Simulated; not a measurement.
# Mg4Ga4Sr4, PBE: a self-consistent calculation at fixed positions

Program: an electronic-structure code (development build), plane waves with its own PAW datasets. The cell is a known structure type with other elements put in, then strained and with its atoms displaced. It was generated, and needn't be a real material.

## Input

Lengths are in Å, energies in eV and positions fractional. Keys for the starting density, mixing and convergence are left out.

```yaml
crystal:
  lattice:
    - [7.961414, 0.383543, 0.176213]
    - [0.230689, 4.843072, -0.101602]
    - [0.188492, -0.180695, 8.24583]
  atoms:
    - { symbol: Mg, position: [0.66183, 0.270464, 0.062258] }
    - { symbol: Mg, position: [0.855179, 0.814876, 0.597611] }
    - { symbol: Mg, position: [0.1919, 0.250123, 0.443035] }
    - { symbol: Mg, position: [0.358071, 0.743814, 0.912605] }
    - { symbol: Ga, position: [0.281136, 0.267649, 0.107927] }
    - { symbol: Ga, position: [0.238918, 0.799717, 0.603181] }
    - { symbol: Ga, position: [0.78449, 0.252975, 0.3544] }
    - { symbol: Ga, position: [0.716533, 0.780512, 0.904821] }
    - { symbol: Sr, position: [0.50818, 0.261349, 0.676241] }
    - { symbol: Sr, position: [0.015956, 0.713781, 0.188961] }
    - { symbol: Sr, position: [0.018438, 0.287744, 0.816006] }
    - { symbol: Sr, position: [0.489057, 0.788844, 0.337387] }
kpoints:
  mp_grid: { grid: [3, 4, 3], shift: [0.5, 0.5, 0.0] }
magnetization:
  spin_polarized: false
scf:
  occupations: { method: fermi_dirac }
  lower_state_search: "off"
hamiltonian:
  pseudopotentials: { kind: paw }
  xc: pbe
basis:
  ecutwfc: 420
```

## Result

- Free energy: -37006.5477 eV per cell, -3083.8790 eV per atom (its zero depends on the PAW datasets)
- Energy extrapolated to zero smearing: -37006.4206 eV per cell
- Valence electrons: 132
- k-points at the start of the run: 18
- Spin: not polarised

Electrons near each atom are the smooth valence density's integral over a sphere (radii in Å: Mg 1.40, Ga 1.40, Sr 1.40). The spheres may overlap, only waves up to 11 Å⁻¹ are summed, and the values aren't ionic charges.

| Atom | Electrons |
|---|---|
| Mg 1 | 8.99 |
| Mg 2 | 8.89 |
| Mg 3 | 8.99 |
| Mg 4 | 8.91 |
| Ga 5 | 11.95 |
| Ga 6 | 12.06 |
| Ga 7 | 11.88 |
| Ga 8 | 11.97 |
| Sr 9 | 8.08 |
| Sr 10 | 8.06 |
| Sr 11 | 8.09 |
| Sr 12 | 8.09 |

Long-wave Fourier components of the smooth valence density, as its integral over the cell times exp(-iG·r), in electrons:

| h k l | d, Å | Re | Im |
|---|---|---|---|
| 0 0 1 | 8.233 | 0.97 | 0.58 |
| 1 0 0 | 7.927 | -3.25 | -3.01 |
| 1 0 1 | 5.853 | -7.64 | 4.46 |
| 1 0 -1 | 5.578 | -10.3 | 6.39 |
| 0 1 0 | 4.822 | 4.03 | -1.42 |
| 1 1 0 | 4.310 | -1.07 | 1.08 |
| 0 1 -1 | 4.248 | 11.8 | -5.17 |
| 0 0 2 | 4.117 | 9.02 | -0.43 |
| 0 1 1 | 4.080 | -26.5 | 3.58 |
| 2 0 0 | 3.964 | -28.2 | 3.31 |
| 1 -1 0 | 3.953 | -1.37 | 2.43 |
| 1 1 -1 | 3.842 | -9.85 | 2.27 |
| 1 1 1 | 3.795 | -8.40 | 1.87 |
| 1 0 2 | 3.727 | -22.0 | -7.45 |

This state isn't known to be the ground state.
